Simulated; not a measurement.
# K2OsO2Cl4, PBE: a self-consistent calculation at fixed positions

Program: an electronic-structure code (development build), plane waves with its own PAW datasets. The cell is strained, with displaced atoms. It was generated, and needn't be a real material.

## Input

Lengths are in Å, energies in eV and positions fractional. Keys for the starting density, mixing and convergence are left out.

```yaml
crystal:
  lattice:
    - [-3.554227, 3.377395, 4.346901]
    - [3.49211, -3.56452, 4.446757]
    - [3.470244, 3.480537, -4.496375]
  atoms:
    - { symbol: K, position: [0.731991, 0.219561, 0.450715] }
    - { symbol: K, position: [0.255549, 0.754873, 0.522061] }
    - { symbol: Os, position: [0.978759, 0.03114, 0.000979] }
    - { symbol: O, position: [0.212496, 0.217324, 0.021532] }
    - { symbol: O, position: [0.800998, 0.848292, 0.057333] }
    - { symbol: Cl, position: [0.232663, 0.21432, 0.4169] }
    - { symbol: Cl, position: [0.210164, 0.735874, 0.973019] }
    - { symbol: Cl, position: [0.76685, 0.734312, 0.525282] }
    - { symbol: Cl, position: [0.763253, 0.227158, 0.997155] }
kpoints:
  mp_grid: { grid: [4, 4, 4], shift: [0.5, 0.5, 0.0] }
magnetization:
  spin_polarized: false
scf:
  occupations: { method: gaussian, width: 0.077 }
  lower_state_search: "off"
hamiltonian:
  pseudopotentials: { kind: paw }
  xc: pbe
total_charge: -1
basis:
  ecutwfc: 420
```

## Result

- Free energy: -19910.8470 eV per cell, -2212.3163 eV per atom (its zero depends on the PAW datasets)
- Energy extrapolated to zero smearing: -19910.8263 eV per cell
- Valence electrons: 75
- k-points at the start of the run: 32
- Spin: not polarised

Electrons near each atom are the smooth valence density's integral over a sphere (radii in Å: K 1.40, Os 1.40, O 0.95, Cl 1.28). The spheres may overlap, only waves up to 11 Å⁻¹ are summed, and the values aren't ionic charges.

| Atom | Electrons |
|---|---|
| K 1 | 7.84 |
| K 2 | 7.83 |
| Os 3 | 16.34 |
| O 4 | 5.70 |
| O 5 | 5.62 |
| Cl 6 | 6.67 |
| Cl 7 | 6.26 |
| Cl 8 | 6.35 |
| Cl 9 | 6.64 |

Long-wave Fourier components of the smooth valence density, as its integral over the cell times exp(-iG·r), in electrons:

| h k l | d, Å | Re | Im |
|---|---|---|---|
| 0 1 -1 | 5.520 | 22.1 | -2.25 |
| 1 0 -1 | 5.496 | 16.2 | 1.71 |
| 0 1 0 | 5.417 | 19.7 | -2.99 |
| 1 0 0 | 5.293 | 17.8 | 1.70 |
| 1 -1 0 | 4.944 | 8.99 | 5.05 |
| 0 0 1 | 4.823 | 10.4 | -4.74 |
| 1 1 -1 | 4.393 | 10.1 | -0.19 |
| 1 -1 -1 | 3.480 | 13.1 | 9.60 |
| 1 -1 1 | 3.426 | 14.4 | 2.24 |
| 0 2 -1 | 3.318 | 12.7 | -1.78 |
| 1 1 -2 | 3.316 | 13.2 | -1.62 |
| 2 0 -1 | 3.251 | 11.7 | -0.71 |
| 1 1 0 | 3.184 | 12.7 | 2.71 |
| 1 -2 0 | 2.958 | 9.00 | 6.47 |

This state isn't known to be the ground state.
